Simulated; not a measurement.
# NH2, PBE: a self-consistent calculation at fixed positions

Program: an electronic-structure code (development build), plane waves with its own PAW datasets. The system is an isolated atom, molecule or cluster in a periodic box.

## Input

Lengths are in Å, energies in eV and positions fractional. Keys for the starting density, mixing and convergence are left out.

```yaml
crystal:
  lattice:
    - [9.77692, 0.0, 0.0]
    - [0.0, 9.763524, 0.0]
    - [0.0, 0.0, 10.041489]
  atoms:
    - { symbol: "N", position: [0.45588565, 0.532312108, 0.520288092], spin: 1.0 }
    - { symbol: H, position: [0.44676992, 0.467687892, 0.442399278] }
    - { symbol: H, position: [0.55323008, 0.521977882, 0.557600722] }
kpoints:
  mp_grid: { grid: [1, 1, 1], shift: [0.0, 0.0, 0.0] }
magnetization:
  spin_polarized: true
scf:
  occupations: { method: fermi_dirac }
hamiltonian:
  pseudopotentials: { kind: paw }
  xc: pbe
basis:
  ecutwfc: 420
```

## Result

- Free energy: -414.0941 eV per cell, -138.0314 eV per atom (its zero depends on the PAW datasets)
- Energy extrapolated to zero smearing: -414.0941 eV per cell
- Valence electrons: 7
- k-points at the start of the run: 1
- Spin: collinear
- Total spin moment of the cell: about 1.0 μB

Electrons near each atom are the smooth valence density's integral over a sphere (radii in Å: N 1.02, H 0.66). The spheres may overlap, only waves up to 11 Å⁻¹ are summed, and the values aren't ionic charges. The spin moments are the program's own, from other spheres that don't overlap.

| Atom | Electrons | Spin moment, μB |
|---|---|---|
| N 1 | 4.96 | 0.23 |
| H 2 | 0.98 | 0.00 |
| H 3 | 0.95 | -0.01 |

Long-wave Fourier components of the smooth valence density, as its integral over the cell times exp(-iG·r), in electrons:

| h k l | d, Å | Re | Im |
|---|---|---|---|
| 0 0 1 | 10.041 | -6.57 | 0.68 |
| 1 0 0 | 9.777 | -6.39 | -1.45 |
| 0 1 0 | 9.764 | -6.55 | 1.03 |
| 1 0 1 | 7.005 | 6.05 | 0.76 |
| 1 0 -1 | 7.005 | 5.97 | 1.99 |
| 0 1 1 | 7.000 | 5.93 | -1.61 |
| 0 1 -1 | 7.000 | 6.39 | -0.34 |
| 1 1 0 | 6.909 | 6.23 | 0.41 |
| 1 -1 0 | 6.909 | 5.75 | 2.28 |
| 1 1 1 | 5.692 | -5.69 | 0.23 |
| 1 1 -1 | 5.692 | -6.04 | -1.02 |
| 1 -1 1 | 5.692 | -5.65 | -1.63 |
| 1 -1 -1 | 5.692 | -5.17 | -2.69 |
| 0 0 2 | 5.021 | 5.46 | -1.18 |

This state isn't known to be the ground state.
